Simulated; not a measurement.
# PbGa2Te4, revPBE: a self-consistent calculation at fixed positions

Program: an electronic-structure code (development build), plane waves with its own PAW datasets. The cell is a known structure type with other elements put in, then strained and with its atoms displaced. It was generated, and needn't be a real material.

## Input

Lengths are in Å, energies in eV and positions fractional. Keys for the starting density, mixing and convergence are left out.

```yaml
crystal:
  lattice:
    - [-0.094175, 6.414948, 0.026716]
    - [5.963428, -0.094175, -0.106237]
    - [3.037585, 3.134495, -5.926425]
  atoms:
    - { symbol: Pb, position: [0.016479, 0.012999, 0.983725] }
    - { symbol: Ga, position: [0.733641, 0.246125, 0.5089] }
    - { symbol: Ga, position: [0.509009, 0.497087, 0.006603] }
    - { symbol: Te, position: [0.381969, 0.405107, 0.731438] }
    - { symbol: Te, position: [0.615395, 0.118296, 0.265219] }
    - { symbol: Te, position: [0.875151, 0.87518, 0.728606] }
    - { symbol: Te, position: [0.13074, 0.58498, 0.287381] }
kpoints:
  mp_grid: { grid: [3, 4, 3], shift: [0.5, 0.5, 0.0] }
magnetization:
  spin_polarized: false
scf:
  occupations: { method: fermi_dirac }
  lower_state_search: "off"
hamiltonian:
  pseudopotentials: { kind: paw }
  xc: revpbe
basis:
  ecutwfc: 420
```

## Result

- Free energy: -47436.4071 eV per cell, -6776.6296 eV per atom (its zero depends on the PAW datasets)
- Energy extrapolated to zero smearing: -47436.3750 eV per cell
- Valence electrons: 104
- k-points at the start of the run: 18
- Spin: not polarised

Electrons near each atom are the smooth valence density's integral over a sphere (radii in Å: Pb 1.40, Ga 1.40, Te 1.40). The spheres may overlap, only waves up to 11 Å⁻¹ are summed, and the values aren't ionic charges.

| Atom | Electrons |
|---|---|
| Pb 1 | 12.25 |
| Ga 2 | 12.11 |
| Ga 3 | 12.04 |
| Te 4 | 14.24 |
| Te 5 | 14.24 |
| Te 6 | 14.25 |
| Te 7 | 14.18 |

Long-wave Fourier components of the smooth valence density, as its integral over the cell times exp(-iG·r), in electrons:

| h k l | d, Å | Re | Im |
|---|---|---|---|
| 0 0 1 | 5.884 | 3.54 | 1.49 |
| 1 0 0 | 5.649 | -2.58 | 10.3 |
| 1 0 1 | 5.612 | -1.91 | -8.35 |
| 0 1 1 | 5.393 | -2.31 | 10.4 |
| 0 1 0 | 5.242 | -3.17 | -12.6 |
| 1 -1 0 | 4.432 | 10.4 | 3.16 |
| 1 1 1 | 4.301 | 10.1 | -2.76 |
| 1 -1 -1 | 3.595 | 28.0 | -43.3 |
| 1 1 2 | 3.506 | 27.3 | -42.7 |
| 1 -1 1 | 3.488 | 29.9 | 40.3 |
| 1 1 0 | 3.439 | 26.8 | 40.8 |
| 1 0 -1 | 3.358 | 0.01 | -10.4 |
| 1 0 2 | 3.335 | 3.02 | 12.8 |
| 0 1 2 | 3.330 | -0.83 | -9.49 |

This state isn't known to be the ground state.
